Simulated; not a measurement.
# Rh4Eu4Ge4, r2SCAN: a self-consistent calculation at fixed positions

Program: an electronic-structure code (development build), plane waves with its own PAW datasets. The cell is a known structure type with other elements put in, at an estimated volume. It was generated, and needn't be a real material.

## Input

Lengths are in Å, energies in eV and positions fractional. Keys for the starting density, mixing and convergence are left out.

```yaml
crystal:
  lattice:
    - [7.455866, 0.0, 0.0]
    - [0.0, 4.483155, 0.0]
    - [0.0, 0.0, 7.146753]
  atoms:
    - { symbol: Rh, position: [0.63935, 0.25, 0.42977] }
    - { symbol: Rh, position: [0.86065, 0.75, 0.92977] }
    - { symbol: Rh, position: [0.13935, 0.25, 0.07023] }
    - { symbol: Rh, position: [0.36065, 0.75, 0.57023] }
    - { symbol: Eu, position: [0.98464, 0.25, 0.6748] }
    - { symbol: Eu, position: [0.51536, 0.75, 0.1748] }
    - { symbol: Eu, position: [0.48464, 0.25, 0.8252] }
    - { symbol: Eu, position: [0.01536, 0.75, 0.3252] }
    - { symbol: Ge, position: [0.30369, 0.25, 0.39051] }
    - { symbol: Ge, position: [0.19631, 0.75, 0.89051] }
    - { symbol: Ge, position: [0.80369, 0.25, 0.10949] }
    - { symbol: Ge, position: [0.69631, 0.75, 0.60949] }
kpoints:
  mp_grid: { grid: [3, 4, 3], shift: [0.5, 0.5, 0.0] }
magnetization:
  spin_polarized: false
scf:
  occupations: { method: fermi_dirac }
  lower_state_search: standard
hamiltonian:
  pseudopotentials: { kind: paw }
  xc: r2scan
basis:
  ecutwfc: 500
```

## Result

- Free energy: -77975.0778 eV per cell, -6497.9232 eV per atom (its zero depends on the PAW datasets)
- Energy extrapolated to zero smearing: -77974.8537 eV per cell
- Valence electrons: 192
- k-points at the start of the run: 18 (the crystal's symmetry wasn't imposed)
- Spin: not polarised

Electrons near each atom are the smooth valence density's integral over a sphere (radii in Å: Rh 1.40, Eu 1.40, Ge 1.40). The spheres may overlap, only waves up to 11 Å⁻¹ are summed, and the values aren't ionic charges.

| Atom | Electrons |
|---|---|
| Rh 1 | 16.35 |
| Rh 2 | 16.35 |
| Rh 3 | 16.35 |
| Rh 4 | 16.35 |
| Eu 5 | 14.79 |
| Eu 6 | 14.79 |
| Eu 7 | 14.79 |
| Eu 8 | 14.79 |
| Ge 9 | 13.15 |
| Ge 10 | 13.15 |
| Ge 11 | 13.15 |
| Ge 12 | 13.15 |

Long-wave Fourier components of the smooth valence density, as its integral over the cell times exp(-iG·r), in electrons:

| h k l | d, Å | Re | Im |
|---|---|---|---|
| 1 0 1 | 5.159 | 21.4 | 0.00 |
| 1 0 -1 | 5.159 | 21.4 | 0.00 |
| 0 1 1 | 3.798 | -8.44 | 0.00 |
| 0 1 -1 | 3.798 | 8.44 | 0.00 |
| 2 0 0 | 3.728 | 1.57 | 0.00 |
| 0 0 2 | 3.573 | 13.3 | 0.00 |
| 1 1 1 | 3.384 | -4.52 | 0.00 |
| 1 1 -1 | 3.384 | -4.51 | 0.00 |
| 1 -1 1 | 3.384 | 4.51 | 0.00 |
| 1 -1 -1 | 3.384 | 4.52 | 0.00 |
| 2 0 1 | 3.305 | -10.4 | 0.00 |
| 2 0 -1 | 3.305 | 10.4 | 0.00 |
| 1 0 2 | 3.222 | 13.5 | 0.00 |
| 1 0 -2 | 3.222 | -13.5 | 0.00 |

This state isn't known to be the ground state.
